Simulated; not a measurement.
# CrO3Sr, r2SCAN: a self-consistent calculation at fixed positions

Program: an electronic-structure code (development build), plane waves with its own PAW datasets. The cell is a known structure type with other elements put in, at an estimated volume. It was generated, and needn't be a real material.

## Input

Lengths are in Å, energies in eV and positions fractional. Keys for the starting density, mixing and convergence are left out.

```yaml
crystal:
  lattice:
    - [3.79339939, 0.0, 0.0]
    - [0.0, 3.79339939, 0.0]
    - [0.0, 0.0, 3.79339939]
  atoms:
    - { symbol: Cr, position: [0.0, 0.0, 0.0], spin: 2.0 }
    - { symbol: O, position: [0.5, 0.0, 0.0] }
    - { symbol: O, position: [0.0, 0.5, 0.0] }
    - { symbol: O, position: [0.0, 0.0, 0.5] }
    - { symbol: Sr, position: [0.5, 0.5, 0.5] }
kpoints:
  mp_grid: { grid: [5, 5, 5], shift: [0.5, 0.5, 0.5] }
magnetization:
  spin_polarized: true
scf:
  occupations: { method: fermi_dirac }
hamiltonian:
  pseudopotentials: { kind: paw }
  xc: r2scan
basis:
  ecutwfc: 500
```

## Result

- Free energy: -8649.1498 eV per cell, -1729.8300 eV per atom (its zero depends on the PAW datasets)
- Energy extrapolated to zero smearing: -8649.1066 eV per cell
- Valence electrons: 42
- k-points at the start of the run: 10
- Spin: collinear
- Total spin moment of the cell: about 2.0 μB

Electrons near each atom are the smooth valence density's integral over a sphere (radii in Å: Cr 1.40, O 0.95, Sr 1.40). The spheres may overlap, only waves up to 11 Å⁻¹ are summed, and the values aren't ionic charges. The spin moments are the program's own, from other spheres that don't overlap.

| Atom | Electrons | Spin moment, μB |
|---|---|---|
| Cr 1 | 14.80 | 1.68 |
| O 2 | 5.78 | -0.01 |
| O 3 | 5.78 | -0.01 |
| O 4 | 5.78 | -0.01 |
| Sr 5 | 8.10 | 0.00 |

Long-wave Fourier components of the smooth valence density, as its integral over the cell times exp(-iG·r), in electrons:

| h k l | d, Å | Re | Im |
|---|---|---|---|
| 0 0 1 | 3.793 | 9.61 | 0.00 |
| 0 1 0 | 3.793 | 9.61 | 0.00 |
| 1 0 0 | 3.793 | 9.61 | 0.00 |
| 0 1 1 | 2.682 | 8.32 | 0.00 |
| 0 1 -1 | 2.682 | 8.32 | 0.00 |
| 1 0 1 | 2.682 | 8.32 | 0.00 |
| 1 0 -1 | 2.682 | 8.32 | 0.00 |
| 1 1 0 | 2.682 | 8.32 | 0.00 |
| 1 -1 0 | 2.682 | 8.32 | 0.00 |
| 1 1 1 | 2.190 | -5.96 | 0.00 |
| 1 1 -1 | 2.190 | -5.96 | 0.00 |
| 1 -1 1 | 2.190 | -5.96 | 0.00 |
| 1 -1 -1 | 2.190 | -5.96 | 0.00 |
| 0 0 2 | 1.897 | 16.6 | 0.00 |

This state isn't known to be the ground state.
